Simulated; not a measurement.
# AuIY, a composed functional: a self-consistent calculation at fixed positions

Program: an electronic-structure code (development build), plane waves with its own PAW datasets. The cell is a known structure type with other elements put in, then strained and with its atoms displaced. It was generated, and needn't be a real material.

## Input

Lengths are in Å, energies in eV and positions fractional. Keys for the starting density, mixing and convergence are left out.

```yaml
crystal:
  lattice:
    - [-0.002899, 3.53171, 3.533256]
    - [3.524067, -0.01187, 3.542227]
    - [3.512272, 3.528887, -7.6e-05]
  atoms:
    - { symbol: Au, position: [0.239539, 0.224495, 0.245506] }
    - { symbol: I, position: [0.020333, 0.955272, 0.943539] }
    - { symbol: "Y", position: [0.564787, 0.489898, 0.422426] }
kpoints:
  mp_grid: { grid: [5, 5, 5], shift: [0.5, 0.0, 0.0] }
magnetization:
  spin_polarized: false
scf:
  occupations: { method: gaussian, width: 0.0118 }
  lower_state_search: "off"
hamiltonian:
  pseudopotentials: { kind: paw }
  xc: { exchange: pbe, correlation: pbe }
basis:
  ecutwfc: 420
```

## Result

- Free energy: -24511.6861 eV per cell, -8170.5620 eV per atom (its zero depends on the PAW datasets)
- Energy extrapolated to zero smearing: -24511.6861 eV per cell
- Valence electrons: 47
- k-points at the start of the run: 63
- Spin: not polarised

Electrons near each atom are the smooth valence density's integral over a sphere (radii in Å: Au 1.40, I 1.40, Y 1.40). The spheres may overlap, only waves up to 11 Å⁻¹ are summed, and the values aren't ionic charges.

| Atom | Electrons |
|---|---|
| Au 1 | 17.95 |
| I 2 | 15.08 |
| Y 3 | 8.78 |

Long-wave Fourier components of the smooth valence density, as its integral over the cell times exp(-iG·r), in electrons:

| h k l | d, Å | Re | Im |
|---|---|---|---|
| 0 1 0 | 4.090 | 7.44 | -11.3 |
| 1 0 0 | 4.076 | 7.03 | -13.3 |
| 0 0 1 | 4.072 | 6.02 | -13.4 |
| 1 1 1 | 4.072 | 0.40 | 19.1 |
| 1 1 0 | 3.538 | 4.06 | -3.34 |
| 1 0 1 | 3.536 | 3.97 | 1.78 |
| 0 1 1 | 3.520 | 1.33 | 7.45 |
| 0 1 -1 | 2.504 | 21.9 | -1.08 |
| 1 -1 0 | 2.500 | 21.1 | -6.13 |
| 1 2 1 | 2.498 | 18.8 | 10.7 |
| 2 1 1 | 2.498 | 21.0 | 5.11 |
| 1 0 -1 | 2.492 | 19.7 | -6.76 |
| 1 1 2 | 2.489 | 18.1 | 11.6 |
| 1 2 0 | 2.136 | 0.31 | 11.0 |

This state isn't known to be the ground state.
